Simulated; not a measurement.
# CaAuBi, PBE: a self-consistent calculation at fixed positions

Program: an electronic-structure code (development build), plane waves with its own PAW datasets. The cell is strained, with displaced atoms. It was generated, and needn't be a real material.

## Input

Lengths are in Å, energies in eV and positions fractional. Keys for the starting density, mixing and convergence are left out.

```yaml
crystal:
  lattice:
    - [0.000306, 3.439523, 3.439918]
    - [3.440335, -0.001358, 3.441581]
    - [3.438338, 3.439189, 0.000639]
  atoms:
    - { symbol: Ca, position: [0.907251, 0.002132, 0.065219] }
    - { symbol: Au, position: [0.263099, 0.239174, 0.229813] }
    - { symbol: Bi, position: [0.526727, 0.470876, 0.538037] }
kpoints:
  mp_grid: { grid: [5, 5, 5], shift: [0.0, 0.0, 0.0] }
magnetization:
  spin_polarized: false
scf:
  occupations: { method: fermi_dirac, width: 0.0204 }
  lower_state_search: "off"
hamiltonian:
  pseudopotentials: { kind: paw }
  xc: pbe
basis:
  ecutwfc: 420
```

## Result

- Free energy: -27364.2200 eV per cell, -9121.4067 eV per atom (its zero depends on the PAW datasets)
- Energy extrapolated to zero smearing: -27364.2194 eV per cell
- Valence electrons: 44
- k-points at the start of the run: 63
- Spin: not polarised

Electrons near each atom are the smooth valence density's integral over a sphere (radii in Å: Ca 1.40, Au 1.40, Bi 1.40). The spheres may overlap, only waves up to 11 Å⁻¹ are summed, and the values aren't ionic charges.

| Atom | Electrons |
|---|---|
| Ca 1 | 8.59 |
| Au 2 | 17.95 |
| Bi 3 | 12.95 |

Long-wave Fourier components of the smooth valence density, as the integral over the cell of the density times exp(-iG·r), in electrons:

| h k l | d, Å | Re | Im |
|---|---|---|---|
| 0 1 0 | 3.974 | -2.16 | -16.2 |
| 1 1 1 | 3.972 | -4.73 | 17.6 |
| 1 0 0 | 3.971 | -5.54 | -8.79 |
| 0 0 1 | 3.971 | -1.78 | -14.5 |
| 1 1 0 | 3.440 | 1.22 | 3.70 |
| 1 0 1 | 3.440 | 1.39 | -3.09 |
| 0 1 1 | 3.439 | 1.90 | -5.62 |
| 1 2 1 | 2.433 | 19.8 | 2.12 |
| 0 1 -1 | 2.433 | 19.1 | 3.67 |
| 1 -1 0 | 2.433 | 18.7 | -0.90 |
| 2 1 1 | 2.432 | 18.2 | 1.09 |
| 1 1 2 | 2.432 | 19.0 | -1.57 |
| 1 0 -1 | 2.432 | 17.6 | 2.28 |
| 1 2 0 | 2.075 | -1.66 | 8.49 |

This state isn't known to be the ground state.
